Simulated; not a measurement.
# YbC, r2SCAN +U: a self-consistent calculation at fixed positions

Program: an electronic-structure code (development build), plane waves with its own PAW datasets. The cell is a known structure type with other elements put in, at an estimated volume. It was generated, and needn't be a real material.

## Input

Lengths are in Å, energies in eV and positions fractional. Keys for the starting density, mixing and convergence are left out.

```yaml
crystal:
  lattice:
    - [0.0, 2.37805, 2.37805]
    - [2.37805, 0.0, 2.37805]
    - [2.37805, 2.37805, 0.0]
  atoms:
    - { symbol: Yb, position: [0.0, 0.0, 0.0] }
    - { symbol: C, position: [0.5, 0.5, 0.5] }
kpoints:
  mp_grid: { grid: [7, 7, 7], shift: [0.0, 0.0, 0.0] }
magnetization:
  spin_polarized: false
scf:
  occupations: { method: fermi_dirac }
hamiltonian:
  pseudopotentials: { kind: paw }
  xc: r2scan
  hubbard:
    projectors: all-electron-ortho-atomic
    sites: [{ species: Yb, l: f, u_eff: 6.09 }]
basis:
  ecutwfc: 500
```

## Result

- Free energy: -14055.3750 eV per cell, -7027.6875 eV per atom (its zero depends on the PAW datasets)
- Energy extrapolated to zero smearing: -14055.3333 eV per cell
- Valence electrons: 28
- k-points at the start of the run: 20
- Spin: not polarised

Electrons near each atom are the smooth valence density's integral over a sphere (radii in Å: Yb 1.40, C 1.06). The spheres may overlap, only waves up to 11 Å⁻¹ are summed, and the values aren't ionic charges.

| Atom | Electrons |
|---|---|
| Yb 1 | 22.52 |
| C 2 | 3.70 |

Eigenvalues of the Hubbard occupation matrices (for one spin):

- Yb 1 4f: 0.95 0.95 0.95 0.98 0.98 0.98 0.99

Long-wave Fourier components of the smooth valence density, as its integral over the cell times exp(-iG·r), in electrons:

| h k l | d, Å | Re | Im |
|---|---|---|---|
| 0 0 1 | 2.746 | 13.4 | 0.00 |
| 0 1 0 | 2.746 | 13.4 | 0.00 |
| 1 0 0 | 2.746 | 13.4 | 0.00 |
| 1 1 1 | 2.746 | 13.4 | 0.00 |
| 0 1 1 | 2.378 | 15.8 | 0.00 |
| 1 0 1 | 2.378 | 15.8 | 0.00 |
| 1 1 0 | 2.378 | 15.8 | 0.00 |
| 1 2 1 | 1.681 | 10.2 | 0.00 |
| 2 1 1 | 1.681 | 10.2 | 0.00 |
| 0 1 -1 | 1.681 | 10.2 | 0.00 |
| 1 0 -1 | 1.681 | 10.2 | 0.00 |
| 1 1 2 | 1.681 | 10.2 | 0.00 |
| 1 -1 0 | 1.681 | 10.2 | 0.00 |
| 1 1 -1 | 1.434 | 7.00 | 0.00 |

This state isn't known to be the ground state.
